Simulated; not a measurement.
# TeLa2S2, PBE: a self-consistent calculation at fixed positions

Program: an electronic-structure code (development build), plane waves with its own PAW datasets. The system is an isolated atom, molecule or cluster in a periodic box.

## Input

Lengths are in Å, energies in eV and positions fractional. Keys for the starting density, mixing and convergence are left out.

```yaml
crystal:
  lattice:
    - [15.885204, 0.0, 0.0]
    - [0.0, 16.576552, 0.0]
    - [0.0, 0.0, 15.125394]
  atoms:
    - { symbol: Te, position: [0.467398617, 0.444865505, 0.433024869] }
    - { symbol: La, position: [0.340927177, 0.586089835, 0.358053334] }
    - { symbol: S, position: [0.42461154, 0.673291644, 0.49477354] }
    - { symbol: La, position: [0.659072823, 0.433904721, 0.516805191] }
    - { symbol: S, position: [0.561813419, 0.326708356, 0.641946666] }
kpoints:
  mp_grid: { grid: [1, 1, 1], shift: [0.0, 0.0, 0.0] }
magnetization:
  spin_polarized: false
scf:
  occupations: { method: fermi_dirac }
  lower_state_search: "off"
hamiltonian:
  pseudopotentials: { kind: paw }
  xc: pbe
basis:
  ecutwfc: 420
```

## Result

- Free energy: -21281.6988 eV per cell, -4256.3398 eV per atom (its zero depends on the PAW datasets)
- Energy extrapolated to zero smearing: -21281.5855 eV per cell
- Valence electrons: 50
- k-points at the start of the run: 1
- Spin: not polarised

Electrons near each atom are the smooth valence density's integral over a sphere (radii in Å: Te 1.40, La 1.40, S 1.32). The spheres may overlap, only waves up to 11 Å⁻¹ are summed, and the values aren't ionic charges.

| Atom | Electrons |
|---|---|
| Te 1 | 14.01 |
| La 2 | 8.16 |
| S 3 | 5.03 |
| La 4 | 8.13 |
| S 5 | 4.97 |

Long-wave Fourier components of the smooth valence density, as its integral over the cell times exp(-iG·r), in electrons:

| h k l | d, Å | Re | Im |
|---|---|---|---|
| 0 1 0 | 16.577 | -38.4 | -4.39 |
| 1 0 0 | 15.885 | -38.1 | -3.78 |
| 0 0 1 | 15.125 | -40.8 | -8.41 |
| 1 1 0 | 11.469 | 39.7 | 7.64 |
| 1 -1 0 | 11.469 | 18.1 | -2.08 |
| 0 1 1 | 11.173 | 38.1 | 12.8 |
| 0 1 -1 | 11.173 | 25.3 | -5.82 |
| 1 0 1 | 10.954 | 21.3 | 7.03 |
| 1 0 -1 | 10.954 | 41.5 | -4.09 |
| 1 1 1 | 9.139 | -28.6 | -11.3 |
| 1 1 -1 | 9.139 | -36.2 | 3.56 |
| 1 -1 1 | 9.139 | -4.00 | -3.17 |
| 1 -1 -1 | 9.139 | -27.7 | 8.89 |
| 0 2 0 | 8.288 | 15.1 | 8.43 |

This state isn't known to be the ground state.
